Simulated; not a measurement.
# S8Al4Mn2, PBE +U: a self-consistent calculation at fixed positions

Program: an electronic-structure code (development build), plane waves with its own PAW datasets. The cell is a known structure type with other elements put in, then strained and with its atoms displaced. It was generated, and needn't be a real material.

## Input

Lengths are in Å, energies in eV and positions fractional. Keys for the starting density, mixing and convergence are left out.

```yaml
crystal:
  lattice:
    - [-0.003894, 5.204029, 5.12666]
    - [5.068014, -0.023846, 5.146613]
    - [5.110749, 5.266716, -0.066581]
  atoms:
    - { symbol: S, position: [0.379315, 0.356028, 0.399589] }
    - { symbol: S, position: [0.386292, 0.825926, 0.900015] }
    - { symbol: S, position: [0.347615, 0.385884, 0.913975] }
    - { symbol: S, position: [0.849874, 0.373782, 0.889285] }
    - { symbol: S, position: [0.865529, 0.372731, 0.394104] }
    - { symbol: S, position: [0.86889, 0.903397, 0.831571] }
    - { symbol: S, position: [0.374735, 0.87873, 0.343756] }
    - { symbol: S, position: [0.856903, 0.852916, 0.418994] }
    - { symbol: Al, position: [0.663661, 0.634731, 0.59472] }
    - { symbol: Al, position: [0.144068, 0.624783, 0.631586] }
    - { symbol: Al, position: [0.64407, 0.615111, 0.127218] }
    - { symbol: Al, position: [0.634316, 0.088711, 0.573995] }
    - { symbol: Mn, position: [0.02151, 0.000102, 0.004752] }
    - { symbol: Mn, position: [0.295692, 0.205166, 0.258014] }
kpoints:
  mp_grid: { grid: [3, 3, 3], shift: [0.5, 0.0, 0.0] }
magnetization:
  spin_polarized: false
scf:
  occupations: { method: fermi_dirac, width: 0.0152 }
  lower_state_search: "off"
hamiltonian:
  pseudopotentials: { kind: paw }
  xc: pbe
  hubbard:
    projectors: all-electron-ortho-atomic
    sites: [{ species: Mn, l: d, u_eff: 3.6 }]
total_charge: 1
basis:
  ecutwfc: 420
```

## Result

- Free energy: -17170.2875 eV per cell, -1226.4491 eV per atom (its zero depends on the PAW datasets)
- Energy extrapolated to zero smearing: -17170.2858 eV per cell
- Valence electrons: 89
- k-points at the start of the run: 14
- Spin: not polarised

Electrons near each atom are the smooth valence density's integral over a sphere (radii in Å: S 1.32, Al 1.40, Mn 1.40). The spheres may overlap, only waves up to 11 Å⁻¹ are summed, and the values aren't ionic charges.

| Atom | Electrons |
|---|---|
| S 1 | 5.42 |
| S 2 | 5.37 |
| S 3 | 5.28 |
| S 4 | 5.34 |
| S 5 | 5.27 |
| S 6 | 5.25 |
| S 7 | 5.61 |
| S 8 | 5.65 |
| Al 9 | 2.15 |
| Al 10 | 1.83 |
| Al 11 | 1.88 |
| Al 12 | 2.33 |
| Mn 13 | 14.33 |
| Mn 14 | 14.96 |

Eigenvalues of the Hubbard occupation matrices (for one spin):

- Mn 13 3d: 0.10 0.21 0.57 0.97 0.98
- Mn 14 3d: 0.19 0.37 0.41 0.95 0.96

Long-wave Fourier components of the smooth valence density, as its integral over the cell times exp(-iG·r), in electrons:

| h k l | d, Å | Re | Im |
|---|---|---|---|
| 0 0 1 | 6.034 | 9.20 | -11.3 |
| 0 1 0 | 5.967 | 13.9 | -9.59 |
| 1 0 0 | 5.939 | 6.31 | -10.6 |
| 1 1 1 | 5.932 | 11.8 | 8.07 |
| 1 0 1 | 5.247 | -2.89 | 1.97 |
| 1 1 0 | 5.169 | -0.17 | -1.64 |
| 0 1 1 | 5.091 | -2.60 | -3.25 |
| 0 1 -1 | 3.713 | 21.8 | 3.75 |
| 1 1 2 | 3.667 | 22.8 | -0.84 |
| 2 1 1 | 3.652 | 21.5 | -4.95 |
| 1 0 -1 | 3.644 | 22.6 | -8.36 |
| 1 -1 0 | 3.640 | 21.0 | -6.24 |
| 1 2 1 | 3.611 | 22.2 | 0.13 |
| 1 0 2 | 3.174 | 13.8 | 7.58 |

This state isn't known to be the ground state.
